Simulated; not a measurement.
# Au3Dy3HSnGaCa, PBE: a self-consistent calculation at fixed positions

Program: an electronic-structure code (development build), plane waves with its own PAW datasets. The cell is a stack of two films. It was generated, and needn't be a real material.

## Input

Lengths are in Å, energies in eV and positions fractional. Keys for the starting density, mixing and convergence are left out.

```yaml
crystal:
  lattice:
    - [4.016223, 0.012932, 0.003135]
    - [-0.0163, -5.06744, -0.007985]
    - [0.009265, 0.01872, 11.889071]
  atoms:
    - { symbol: Au, position: [0.643222, 0.179295, 0.102118] }
    - { symbol: Au, position: [0.646449, 0.729132, 0.279565] }
    - { symbol: Au, position: [0.689764, 0.225219, 0.502225] }
    - { symbol: Dy, position: [0.163492, 0.721449, 0.086851] }
    - { symbol: Dy, position: [0.158998, 0.225267, 0.308831] }
    - { symbol: Dy, position: [0.107418, 0.726609, 0.502119] }
    - { symbol: H, position: [0.238831, 0.146116, 0.786065] }
    - { symbol: Sn, position: [0.710449, 0.590541, 0.673617] }
    - { symbol: Ga, position: [0.200652, 0.750951, 0.794743] }
    - { symbol: Ca, position: [0.734082, 0.141224, 0.896626] }
kpoints:
  mp_grid: { grid: [5, 4, 2], shift: [0.5, 0.0, 0.5] }
magnetization:
  spin_polarized: false
scf:
  occupations: { method: fermi_dirac }
  lower_state_search: "off"
hamiltonian:
  pseudopotentials: { kind: paw }
  xc: pbe
basis:
  ecutwfc: 420
```

## Result

- Free energy: -82897.1417 eV per cell, -8289.7142 eV per atom (its zero depends on the PAW datasets)
- Energy extrapolated to zero smearing: -82895.9327 eV per cell
- Valence electrons: 155
- k-points at the start of the run: 20
- Spin: not polarised

Electrons near each atom are the smooth valence density's integral over a sphere (radii in Å: Au 1.40, Dy 1.40, H 0.66, Sn 1.40, Ga 1.40, Ca 1.40). The spheres may overlap, only waves up to 11 Å⁻¹ are summed, and the values aren't ionic charges.

| Atom | Electrons |
|---|---|
| Au 1 | 17.92 |
| Au 2 | 17.83 |
| Au 3 | 17.85 |
| Dy 4 | 17.84 |
| Dy 5 | 17.87 |
| Dy 6 | 17.95 |
| H 7 | 0.59 |
| Sn 8 | 12.49 |
| Ga 9 | 12.04 |
| Ca 10 | 8.60 |

Long-wave Fourier components of the smooth valence density, as its integral over the cell times exp(-iG·r), in electrons:

| h k l | d, Å | Re | Im |
|---|---|---|---|
| 0 0 1 | 11.889 | -11.7 | -25.7 |
| 0 0 2 | 5.944 | 3.00 | -9.79 |
| 0 1 0 | 5.067 | 0.46 | 12.6 |
| 0 1 -1 | 4.667 | 21.9 | 7.66 |
| 0 1 1 | 4.656 | -0.97 | -7.38 |
| 1 0 0 | 4.016 | 4.74 | 7.10 |
| 0 0 3 | 3.963 | -15.0 | -10.8 |
| 0 1 -2 | 3.862 | -3.60 | -19.6 |
| 0 1 2 | 3.850 | 15.6 | -2.53 |
| 1 0 1 | 3.807 | -9.43 | -2.63 |
| 1 0 -1 | 3.803 | -3.83 | -8.24 |
| 1 0 2 | 3.330 | 17.0 | 11.1 |
| 1 0 -2 | 3.325 | -2.62 | -1.06 |
| 1 -1 0 | 3.157 | -30.0 | -13.6 |

This state isn't known to be the ground state.
